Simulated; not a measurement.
# Fe2Mn2Ge2, PBE with spin-orbit coupling: a self-consistent calculation at fixed positions

Program: an electronic-structure code (development build), plane waves with its own PAW datasets. The cell is a known structure type with other elements put in, at an estimated volume. It was generated, and needn't be a real material.

## Input

Lengths are in Å, energies in eV and positions fractional. Keys for the starting density, mixing and convergence are left out.

```yaml
crystal:
  lattice:
    - [3.78403125, 0.0, 0.0]
    - [0.0, 3.78403125, 0.0]
    - [0.0, 0.0, 6.25420284]
  atoms:
    - { symbol: Fe, position: [0.0, 0.5, 0.165], spin: 4, spin_axis: [0.0, 0.0, 1.0] }
    - { symbol: Fe, position: [0.5, 0.0, 0.835], spin: -4, spin_axis: [0.0, 0.0, 1.0] }
    - { symbol: Mn, position: [0.0, 0.0, 0.0], spin: 4.5, spin_axis: [0.0, 0.0, 1.0] }
    - { symbol: Mn, position: [0.5, 0.5, 0.0], spin: -4.5, spin_axis: [0.0, 0.0, 1.0] }
    - { symbol: Ge, position: [0.0, 0.5, 0.742] }
    - { symbol: Ge, position: [0.5, 0.0, 0.258] }
kpoints:
  mp_grid: { grid: [5, 5, 3], shift: [0.5, 0.5, 0.5] }
magnetization:
  noncollinear: true
  spin_orbit: true
scf:
  occupations: { method: cold, width: 0.2774 }
hamiltonian:
  pseudopotentials: { kind: paw_fr }
  xc: pbe
basis:
  ecutwfc: 420
```

## Result

- Free energy: -25346.1928 eV per cell, -4224.3655 eV per atom (its zero depends on the PAW datasets)
- Energy extrapolated to zero smearing: -25346.1828 eV per cell
- Valence electrons: 90
- k-points at the start of the run: 22
- Spin: spinor wavefunctions
- Total spin moment of the cell: about (0.0, 0.0, 0.0) μB

Electrons near each atom are the smooth valence density's integral over a sphere (radii in Å: Fe 1.40, Mn 1.40, Ge 1.40). The spheres may overlap, only waves up to 11 Å⁻¹ are summed, and the values aren't ionic charges. The spin moments are the program's own, under a smooth weight round each atom that overlaps its neighbours', so an atom can show some of a neighbour's spin and they needn't add up to the total.

| Atom | Electrons | Spin moment (x, y, z), μB |
|---|---|---|
| Fe 1 | 16.54 | 0.00, 0.00, 1.47 |
| Fe 2 | 16.54 | 0.00, 0.00, -1.47 |
| Mn 3 | 15.91 | 0.00, 0.00, 0.00 |
| Mn 4 | 15.91 | 0.00, 0.00, 0.00 |
| Ge 5 | 13.12 | 0.00, 0.00, -0.01 |
| Ge 6 | 13.12 | 0.00, 0.00, 0.01 |

Long-wave Fourier components of the smooth valence density, as its integral over the cell times exp(-iG·r), in electrons:

| h k l | d, Å | Re | Im |
|---|---|---|---|
| 0 0 1 | 6.254 | 40.9 | 0.00 |
| 0 1 1 | 3.238 | 0.00 | 0.36 |
| 0 1 -1 | 3.238 | 0.00 | -0.36 |
| 1 0 1 | 3.238 | 0.00 | -0.36 |
| 1 0 -1 | 3.238 | 0.00 | 0.36 |
| 0 0 2 | 3.127 | -9.30 | 0.00 |
| 1 1 0 | 2.676 | -19.9 | 0.00 |
| 1 -1 0 | 2.676 | -19.9 | 0.00 |
| 1 1 1 | 2.460 | 8.61 | 0.00 |
| 1 1 -1 | 2.460 | 8.61 | 0.00 |
| 1 -1 1 | 2.460 | 8.61 | 0.00 |
| 1 -1 -1 | 2.460 | 8.61 | 0.00 |
| 0 1 2 | 2.410 | 0.00 | 19.1 |
| 0 1 -2 | 2.410 | 0.00 | -19.1 |

This state isn't known to be the ground state.
